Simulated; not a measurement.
# K4Sb4Mn4, a composed functional: a self-consistent calculation at fixed positions

Program: an electronic-structure code (development build), plane waves with its own PAW datasets. The cell is strained, with displaced atoms. It was generated, and needn't be a real material.

## Input

Lengths are in Å, energies in eV and positions fractional. Keys for the starting density, mixing and convergence are left out.

```yaml
crystal:
  lattice:
    - [8.987598, -0.080053, -0.07967]
    - [-0.040026, 4.462084, 0.001126]
    - [4.423913, -0.038051, 7.8485]
  atoms:
    - { symbol: K, position: [0.175105, 0.500257, 0.657259] }
    - { symbol: K, position: [0.674742, 0.492015, 0.665898] }
    - { symbol: K, position: [0.079379, 0.996683, 0.341149] }
    - { symbol: K, position: [0.578361, 0.000336, 0.339817] }
    - { symbol: Sb, position: [0.397195, 0.519603, 0.19705] }
    - { symbol: Sb, position: [0.895678, 0.526471, 0.203729] }
    - { symbol: Sb, position: [0.345362, 0.992685, 0.79985] }
    - { symbol: Sb, position: [0.850942, 0.002253, 0.801451] }
    - { symbol: Mn, position: [0.007197, 0.982926, 0.997161] }
    - { symbol: Mn, position: [0.499667, 0.986208, 0.99867] }
    - { symbol: Mn, position: [0.24498, 0.481627, 0.009439] }
    - { symbol: Mn, position: [0.764862, 0.475625, 0.999203] }
kpoints:
  mp_grid: { grid: [3, 4, 3], shift: [0.0, 0.5, 0.0] }
magnetization:
  spin_polarized: false
scf:
  occupations: { method: fermi_dirac, width: 0.0432 }
  lower_state_search: "off"
hamiltonian:
  pseudopotentials: { kind: paw }
  xc: { exchange: slater, correlation: pbe }
basis:
  ecutwfc: 420
```

## Result

- Free energy: -46268.6252 eV per cell, -3855.7188 eV per atom (its zero depends on the PAW datasets)
- Energy extrapolated to zero smearing: -46268.5474 eV per cell
- Valence electrons: 156
- k-points at the start of the run: 18
- Spin: not polarised

Electrons near each atom are the smooth valence density's integral over a sphere (radii in Å: K 1.40, Sb 1.40, Mn 1.40). The spheres may overlap, only waves up to 11 Å⁻¹ are summed, and the values aren't ionic charges.

| Atom | Electrons |
|---|---|
| K 1 | 7.88 |
| K 2 | 7.88 |
| K 3 | 7.88 |
| K 4 | 7.88 |
| Sb 5 | 13.19 |
| Sb 6 | 13.20 |
| Sb 7 | 13.17 |
| Sb 8 | 13.19 |
| Mn 9 | 14.23 |
| Mn 10 | 14.20 |
| Mn 11 | 14.21 |
| Mn 12 | 14.21 |

Long-wave Fourier components of the smooth valence density, as its integral over the cell times exp(-iG·r), in electrons:

| h k l | d, Å | Re | Im |
|---|---|---|---|
| 0 0 1 | 7.887 | 56.5 | -0.34 |
| 1 0 0 | 7.868 | 2.03 | -0.95 |
| 1 0 1 | 7.749 | 0.68 | -0.26 |
| 1 0 -1 | 4.574 | 1.74 | -0.84 |
| 1 0 2 | 4.504 | -0.91 | -0.20 |
| 2 0 1 | 4.493 | 0.14 | 0.91 |
| 0 1 0 | 4.462 | 0.35 | 2.58 |
| 0 0 2 | 3.944 | 1.77 | -0.28 |
| 2 0 0 | 3.934 | -1.69 | 21.2 |
| 1 -1 0 | 3.908 | -2.19 | -1.01 |
| 1 -1 1 | 3.892 | -0.99 | -0.80 |
| 0 1 1 | 3.884 | 3.04 | 20.9 |
| 0 1 -1 | 3.883 | -2.67 | -20.4 |
| 2 0 2 | 3.874 | 2.09 | -16.8 |

This state isn't known to be the ground state.
